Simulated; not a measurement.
# Fe2Sc6C8, PBE: a self-consistent calculation at fixed positions

Program: an electronic-structure code (development build), plane waves with its own PAW datasets. The cell is a slab in vacuum. It was generated, and needn't be a real material.

## Input

Lengths are in Å, energies in eV and positions fractional. Keys for the starting density, mixing and convergence are left out.

```yaml
crystal:
  lattice:
    - [4.3908, 0.0, 0.0]
    - [2.209846, -6.324741, 0.0]
    - [0.0, 0.0, 15.083531]
  atoms:
    - { symbol: Fe, position: [0.936564, 0.106109, 0.1734] }
    - { symbol: Fe, position: [0.841987, 0.250802, 0.388352] }
    - { symbol: Sc, position: [0.485437, 0.045784, 0.065011] }
    - { symbol: Sc, position: [0.385544, 0.1767, 0.279937] }
    - { symbol: Sc, position: [0.818682, 0.407992, 0.016594] }
    - { symbol: Sc, position: [0.710768, 0.53765, 0.241509] }
    - { symbol: Sc, position: [0.154365, 0.684086, 0.103413] }
    - { symbol: Sc, position: [0.080042, 0.83356, 0.325591] }
    - { symbol: C, position: [0.390689, 0.873097, 0.201835] }
    - { symbol: C, position: [0.330071, 0.005775, 0.41829] }
    - { symbol: C, position: [0.714923, 0.872139, 0.202996] }
    - { symbol: C, position: [0.67171, 0.016333, 0.416947] }
    - { symbol: C, position: [0.481318, 0.341383, 0.148783] }
    - { symbol: C, position: [0.398852, 0.480212, 0.364468] }
    - { symbol: C, position: [0.168988, 0.354418, 0.137205] }
    - { symbol: C, position: [0.066716, 0.483154, 0.368469] }
kpoints:
  mp_grid: { grid: [4, 3, 1], shift: [0.0, 0.0, 0.0] }
magnetization:
  spin_polarized: false
scf:
  occupations: { method: fermi_dirac }
  lower_state_search: "off"
hamiltonian:
  pseudopotentials: { kind: paw }
  xc: pbe
basis:
  ecutwfc: 420
```

## Result

- Free energy: -23779.5923 eV per cell, -1486.2245 eV per atom (its zero depends on the PAW datasets)
- Energy extrapolated to zero smearing: -23779.3641 eV per cell
- Valence electrons: 130
- k-points at the start of the run: 7
- Spin: not polarised

Electrons near each atom are the smooth valence density's integral over a sphere (radii in Å: Fe 1.40, Sc 1.40, C 1.06). The spheres may overlap, only waves up to 11 Å⁻¹ are summed, and the values aren't ionic charges.

| Atom | Electrons |
|---|---|
| Fe 1 | 16.02 |
| Fe 2 | 15.89 |
| Sc 3 | 9.63 |
| Sc 4 | 9.91 |
| Sc 5 | 9.44 |
| Sc 6 | 9.80 |
| Sc 7 | 9.71 |
| Sc 8 | 9.79 |
| C 9 | 4.15 |
| C 10 | 3.68 |
| C 11 | 4.12 |
| C 12 | 3.78 |
| C 13 | 4.25 |
| C 14 | 3.93 |
| C 15 | 4.24 |
| C 16 | 3.89 |

Long-wave Fourier components of the smooth valence density, as its integral over the cell times exp(-iG·r), in electrons:

| h k l | d, Å | Re | Im |
|---|---|---|---|
| 0 0 1 | 15.084 | 12.9 | -90.0 |
| 0 0 2 | 7.542 | -16.6 | -3.57 |
| 0 1 0 | 6.325 | 9.55 | -22.9 |
| 0 1 1 | 5.833 | -16.2 | -6.30 |
| 0 1 -1 | 5.833 | 10.2 | 12.6 |
| 0 0 3 | 5.028 | 6.97 | -21.3 |
| 0 1 2 | 4.846 | 1.67 | -7.50 |
| 0 1 -2 | 4.846 | -12.2 | 0.77 |
| 1 1 0 | 4.151 | 13.1 | -6.14 |
| 1 0 0 | 4.145 | 11.3 | 9.74 |
| 1 1 1 | 4.002 | -7.77 | -11.8 |
| 1 1 -1 | 4.002 | -3.93 | 10.7 |
| 1 0 1 | 3.997 | 2.28 | -9.83 |
| 1 0 -1 | 3.997 | -5.80 | 7.06 |

This state isn't known to be the ground state.
